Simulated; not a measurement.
# In2Ge4Ce4, r2SCAN: a self-consistent calculation at fixed positions

Program: an electronic-structure code (development build), plane waves with its own PAW datasets. The cell is a crystal's, with a point defect. It was generated, and needn't be a real material.

## Input

Lengths are in Å, energies in eV and positions fractional. Keys for the starting density, mixing and convergence are left out.

```yaml
crystal:
  lattice:
    - [7.662104, 0.002195, -0.006479]
    - [0.002195, 7.723588, 0.020699]
    - [-0.003753, 0.01199, 4.432889]
  atoms:
    - { symbol: In, position: [0.004351, 0.981847, 0.004377] }
    - { symbol: In, position: [0.508031, 0.499789, 0.999427] }
    - { symbol: Ge, position: [0.176919, 0.680637, 0.492148] }
    - { symbol: Ce, position: [0.318646, 0.182311, 0.487672] }
    - { symbol: Ce, position: [0.82966, 0.311768, 0.5029] }
    - { symbol: Ce, position: [0.683781, 0.821976, 0.494346] }
    - { symbol: Ge, position: [0.378739, 0.885351, 0.009507] }
    - { symbol: Ge, position: [0.119395, 0.394094, 0.983462] }
    - { symbol: Ce, position: [0.63176, 0.115782, 0.003231] }
    - { symbol: Ge, position: [0.877236, 0.615737, 0.002091] }
kpoints:
  mp_grid: { grid: [3, 3, 4], shift: [0.0, 0.0, 0.5] }
magnetization:
  spin_polarized: false
scf:
  occupations: { method: fermi_dirac, width: 0.0134 }
  lower_state_search: standard
hamiltonian:
  pseudopotentials: { kind: paw }
  xc: r2scan
basis:
  ecutwfc: 500
```

## Result

- Free energy: -54795.6769 eV per cell, -5479.5677 eV per atom (its zero depends on the PAW datasets)
- Energy extrapolated to zero smearing: -54795.6697 eV per cell
- Valence electrons: 130
- k-points at the start of the run: 18
- Spin: not polarised

Electrons near each atom are the smooth valence density's integral over a sphere (radii in Å: In 1.40, Ge 1.40, Ce 1.40). The spheres may overlap, only waves up to 11 Å⁻¹ are summed, and the values aren't ionic charges.

| Atom | Electrons |
|---|---|
| In 1 | 11.44 |
| In 2 | 11.45 |
| Ge 3 | 12.49 |
| Ce 4 | 9.31 |
| Ce 5 | 9.38 |
| Ce 6 | 9.34 |
| Ge 7 | 12.99 |
| Ge 8 | 12.91 |
| Ce 9 | 9.72 |
| Ge 10 | 12.94 |

Long-wave Fourier components of the smooth valence density, as its integral over the cell times exp(-iG·r), in electrons:

| h k l | d, Å | Re | Im |
|---|---|---|---|
| 0 1 0 | 7.723 | -3.38 | 6.09 |
| 1 0 0 | 7.662 | 4.88 | -3.75 |
| 1 1 0 | 5.441 | -8.46 | 0.69 |
| 1 -1 0 | 5.438 | -12.0 | -1.06 |
| 0 0 1 | 4.433 | 28.2 | -1.31 |
| 0 2 0 | 3.862 | 4.36 | 2.67 |
| 0 1 1 | 3.854 | -0.65 | -1.15 |
| 1 0 -1 | 3.840 | 1.21 | 0.50 |
| 0 1 -1 | 3.836 | -3.69 | 2.43 |
| 1 0 1 | 3.834 | 0.58 | 2.79 |
| 2 0 0 | 3.831 | 0.75 | -0.01 |
| 1 2 0 | 3.449 | 6.25 | -1.92 |
| 1 -2 0 | 3.448 | -8.21 | 5.19 |
| 1 -1 -1 | 3.444 | 8.66 | -2.46 |

This state isn't known to be the ground state.
